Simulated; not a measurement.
# Ho3Al7Rh2, PBE: a self-consistent calculation at fixed positions

Program: an electronic-structure code (development build), plane waves with its own PAW datasets. The cell is a known structure type with other elements put in, then strained and with its atoms displaced. It was generated, and needn't be a real material.

## Input

Lengths are in Å, energies in eV and positions fractional. Keys for the starting density, mixing and convergence are left out.

```yaml
crystal:
  lattice:
    - [2.754993, 4.641012, -0.03006]
    - [-2.680639, 4.598084, -0.023111]
    - [-0.035761, -3.12819, 8.489059]
  atoms:
    - { symbol: Ho, position: [0.04033, 0.994808, 0.033288] }
    - { symbol: Ho, position: [0.173637, 0.09658, 0.440955] }
    - { symbol: Ho, position: [0.853482, 0.80544, 0.553862] }
    - { symbol: Al, position: [0.635295, 0.084369, 0.277475] }
    - { symbol: Al, position: [0.554891, 0.619511, 0.247213] }
    - { symbol: Al, position: [0.984302, 0.624301, 0.260004] }
    - { symbol: Al, position: [0.353419, 0.944744, 0.744175] }
    - { symbol: Al, position: [0.880785, 0.397813, 0.738615] }
    - { symbol: Al, position: [0.415983, 0.434983, 0.746228] }
    - { symbol: Al, position: [0.572843, 0.405892, 0.517833] }
    - { symbol: Rh, position: [0.353432, 0.366245, 0.00925] }
    - { symbol: Rh, position: [0.697298, 0.638516, 0.991486] }
kpoints:
  mp_grid: { grid: [4, 4, 2], shift: [0.5, 0.0, 0.0] }
magnetization:
  spin_polarized: false
scf:
  occupations: { method: fermi_dirac }
  lower_state_search: "off"
hamiltonian:
  pseudopotentials: { kind: paw }
  xc: pbe
basis:
  ecutwfc: 420
```

## Result

- Free energy: -50521.5474 eV per cell, -4210.1290 eV per atom (its zero depends on the PAW datasets)
- Energy extrapolated to zero smearing: -50520.5529 eV per cell
- Valence electrons: 118
- k-points at the start of the run: 16
- Spin: not polarised

Electrons near each atom are the smooth valence density's integral over a sphere (radii in Å: Ho 1.40, Al 1.40, Rh 1.40). The spheres may overlap, only waves up to 11 Å⁻¹ are summed, and the values aren't ionic charges.

| Atom | Electrons |
|---|---|
| Ho 1 | 18.93 |
| Ho 2 | 19.19 |
| Ho 3 | 19.22 |
| Al 4 | 2.51 |
| Al 5 | 2.54 |
| Al 6 | 2.57 |
| Al 7 | 2.27 |
| Al 8 | 2.58 |
| Al 9 | 2.47 |
| Al 10 | 2.64 |
| Rh 11 | 16.23 |
| Rh 12 | 16.35 |

Long-wave Fourier components of the smooth valence density, as its integral over the cell times exp(-iG·r), in electrons:

| h k l | d, Å | Re | Im |
|---|---|---|---|
| 0 0 1 | 8.471 | 11.0 | -4.45 |
| 1 0 0 | 4.631 | 18.2 | -2.03 |
| 0 1 0 | 4.573 | 15.0 | 6.60 |
| 1 1 -1 | 4.554 | 23.0 | 4.62 |
| 1 0 -1 | 4.434 | -2.94 | 1.24 |
| 0 1 -1 | 4.374 | -11.4 | 2.76 |
| 1 1 0 | 4.325 | -3.55 | -4.87 |
| 0 0 2 | 4.235 | 59.9 | -6.09 |
| 1 0 1 | 3.773 | -20.8 | -4.12 |
| 1 1 -2 | 3.756 | -20.7 | 1.04 |
| 0 1 1 | 3.747 | -24.6 | -10.4 |
| 1 0 -2 | 3.471 | 2.23 | 4.10 |
| 0 1 -2 | 3.438 | -1.06 | 4.88 |
| 1 1 1 | 3.399 | 6.98 | -4.44 |

This state isn't known to be the ground state.
